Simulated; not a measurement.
# In8Ni2La2Si, a composed functional: a self-consistent calculation at fixed positions

Program: an electronic-structure code (development build), plane waves with its own PAW datasets. The cell is a crystal's, with a point defect. It was generated, and needn't be a real material.

## Input

Lengths are in Å, energies in eV and positions fractional. Keys for the starting density, mixing and convergence are left out.

```yaml
crystal:
  lattice:
    - [4.582797, 0.042187, -0.097628]
    - [2.211886, -8.608879, 0.007789]
    - [0.15729, 0.048385, -7.287307]
  atoms:
    - { symbol: In, position: [0.55198, 0.004494, 0.005625] }
    - { symbol: In, position: [0.464824, 0.019889, 0.484819] }
    - { symbol: Ni, position: [0.772029, 0.465776, 0.734661] }
    - { symbol: Ni, position: [0.222584, 0.552524, 0.236694] }
    - { symbol: In, position: [0.326105, 0.372202, 0.934558] }
    - { symbol: In, position: [0.694041, 0.617377, 0.463369] }
    - { symbol: In, position: [0.68074, 0.631949, 0.04221] }
    - { symbol: In, position: [0.315534, 0.356292, 0.551356] }
    - { symbol: La, position: [0.12648, 0.758558, 0.74026] }
    - { symbol: La, position: [0.886117, 0.249904, 0.234386] }
    - { symbol: In, position: [0.883538, 0.174121, 0.734146] }
    - { symbol: In, position: [0.107927, 0.846265, 0.267717] }
    - { symbol: Si, position: [0.463907, 0.090055, 0.734107] }
kpoints:
  mp_grid: { grid: [4, 2, 3], shift: [0.0, 0.5, 0.0] }
magnetization:
  spin_polarized: false
scf:
  occupations: { method: fermi_dirac }
  lower_state_search: "off"
hamiltonian:
  pseudopotentials: { kind: paw }
  xc: { exchange: r2scan, correlation: pbe }
basis:
  ecutwfc: 500
```

## Result

- Free energy: -69744.9849 eV per cell, -5364.9988 eV per atom (its zero depends on the PAW datasets)
- Energy extrapolated to zero smearing: -69744.8881 eV per cell
- Valence electrons: 166
- k-points at the start of the run: 12
- Spin: not polarised

Electrons near each atom are the smooth valence density's integral over a sphere (radii in Å: In 1.40, Ni 1.38, La 1.40, Si 1.40). The spheres may overlap, only waves up to 11 Å⁻¹ are summed, and the values aren't ionic charges.

| Atom | Electrons |
|---|---|
| In 1 | 11.75 |
| In 2 | 12.00 |
| Ni 3 | 17.76 |
| Ni 4 | 17.53 |
| In 5 | 11.58 |
| In 6 | 11.56 |
| In 7 | 11.50 |
| In 8 | 11.61 |
| La 9 | 8.15 |
| La 10 | 8.17 |
| In 11 | 11.86 |
| In 12 | 11.47 |
| Si 13 | 4.98 |

Long-wave Fourier components of the smooth valence density, as its integral over the cell times exp(-iG·r), in electrons:

| h k l | d, Å | Re | Im |
|---|---|---|---|
| 0 1 0 | 8.628 | -26.5 | -3.69 |
| 0 0 1 | 7.282 | -3.06 | 4.30 |
| 0 1 -1 | 5.600 | -23.4 | 3.95 |
| 0 1 1 | 5.531 | 21.7 | 0.49 |
| 1 0 0 | 4.446 | -7.94 | 1.02 |
| 1 1 0 | 4.406 | -5.09 | 1.59 |
| 0 2 0 | 4.314 | 22.4 | -6.41 |
| 1 0 1 | 3.872 | -25.5 | 0.08 |
| 1 1 1 | 3.835 | 17.5 | 4.08 |
| 0 2 -1 | 3.732 | 10.3 | 1.60 |
| 1 0 -1 | 3.721 | 21.7 | 5.85 |
| 1 1 -1 | 3.708 | -16.9 | 8.73 |
| 0 2 1 | 3.691 | -8.94 | -1.08 |
| 0 0 2 | 3.641 | -12.6 | -5.52 |

This state isn't known to be the ground state.
